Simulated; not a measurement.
# In2N2Sc5Ce, r2SCAN: a self-consistent calculation at fixed positions

Program: an electronic-structure code (development build), plane waves with its own PAW datasets. The cell is a crystal's, with a point defect. It was generated, and needn't be a real material.

## Input

Lengths are in Å, energies in eV and positions fractional. Keys for the starting density, mixing and convergence are left out.

```yaml
crystal:
  lattice:
    - [4.547809, -0.231436, -4.637348]
    - [-0.131404, 4.596048, 0.100032]
    - [4.488516, -0.031373, 4.578055]
  atoms:
    - { symbol: In, position: [0.968876, 0.953501, 0.004432] }
    - { symbol: In, position: [0.476646, 0.991014, 0.50001] }
    - { symbol: "N", position: [0.02113, 0.499257, 0.520307] }
    - { symbol: "N", position: [0.505831, 0.52283, 0.000707] }
    - { symbol: Sc, position: [0.24461, 0.464557, 0.24291] }
    - { symbol: Sc, position: [0.74711, 0.487234, 0.740714] }
    - { symbol: Sc, position: [0.226296, 0.530225, 0.754217] }
    - { symbol: Ce, position: [0.767147, 0.532648, 0.298474] }
    - { symbol: Sc, position: [0.017577, 0.009767, 0.53304] }
    - { symbol: Sc, position: [0.511743, 0.026, 0.003442] }
kpoints:
  mp_grid: { grid: [3, 4, 3], shift: [0.5, 0.0, 0.5] }
magnetization:
  spin_polarized: false
scf:
  occupations: { method: fermi_dirac, width: 0.0261 }
  lower_state_search: standard
hamiltonian:
  pseudopotentials: { kind: paw }
  xc: r2scan
total_charge: 1
basis:
  ecutwfc: 500
```

## Result

- Free energy: -29307.6969 eV per cell, -2930.7697 eV per atom (its zero depends on the PAW datasets)
- Energy extrapolated to zero smearing: -29307.6861 eV per cell
- Valence electrons: 102
- k-points at the start of the run: 19
- Spin: not polarised

Electrons near each atom are the smooth valence density's integral over a sphere (radii in Å: In 1.40, N 1.02, Sc 1.40, Ce 1.40). The spheres may overlap, only waves up to 11 Å⁻¹ are summed, and the values aren't ionic charges.

| Atom | Electrons |
|---|---|
| In 1 | 11.62 |
| In 2 | 11.59 |
| N 3 | 5.05 |
| N 4 | 4.81 |
| Sc 5 | 9.45 |
| Sc 6 | 9.56 |
| Sc 7 | 9.72 |
| Ce 8 | 9.54 |
| Sc 9 | 9.59 |
| Sc 10 | 9.46 |

Long-wave Fourier components of the smooth valence density, as its integral over the cell times exp(-iG·r), in electrons:

| h k l | d, Å | Re | Im |
|---|---|---|---|
| 1 0 0 | 6.482 | 2.42 | -0.13 |
| 0 0 1 | 6.410 | -2.51 | 2.43 |
| 1 0 -1 | 4.604 | -4.43 | 0.12 |
| 0 1 0 | 4.587 | -4.32 | 2.86 |
| 1 0 1 | 4.512 | -5.91 | 4.52 |
| 1 -1 0 | 3.877 | -0.85 | -1.24 |
| 0 1 -1 | 3.749 | 2.54 | 2.55 |
| 0 1 1 | 3.711 | 0.33 | 0.51 |
| 1 1 0 | 3.624 | -3.43 | 3.96 |
| 1 -1 -1 | 3.322 | 8.43 | 5.59 |
| 1 -1 1 | 3.313 | 12.3 | -1.59 |
| 2 0 0 | 3.241 | 10.9 | 0.25 |
| 0 0 2 | 3.205 | 12.0 | -2.48 |
| 1 1 -1 | 3.182 | 7.56 | 4.33 |

This state isn't known to be the ground state.
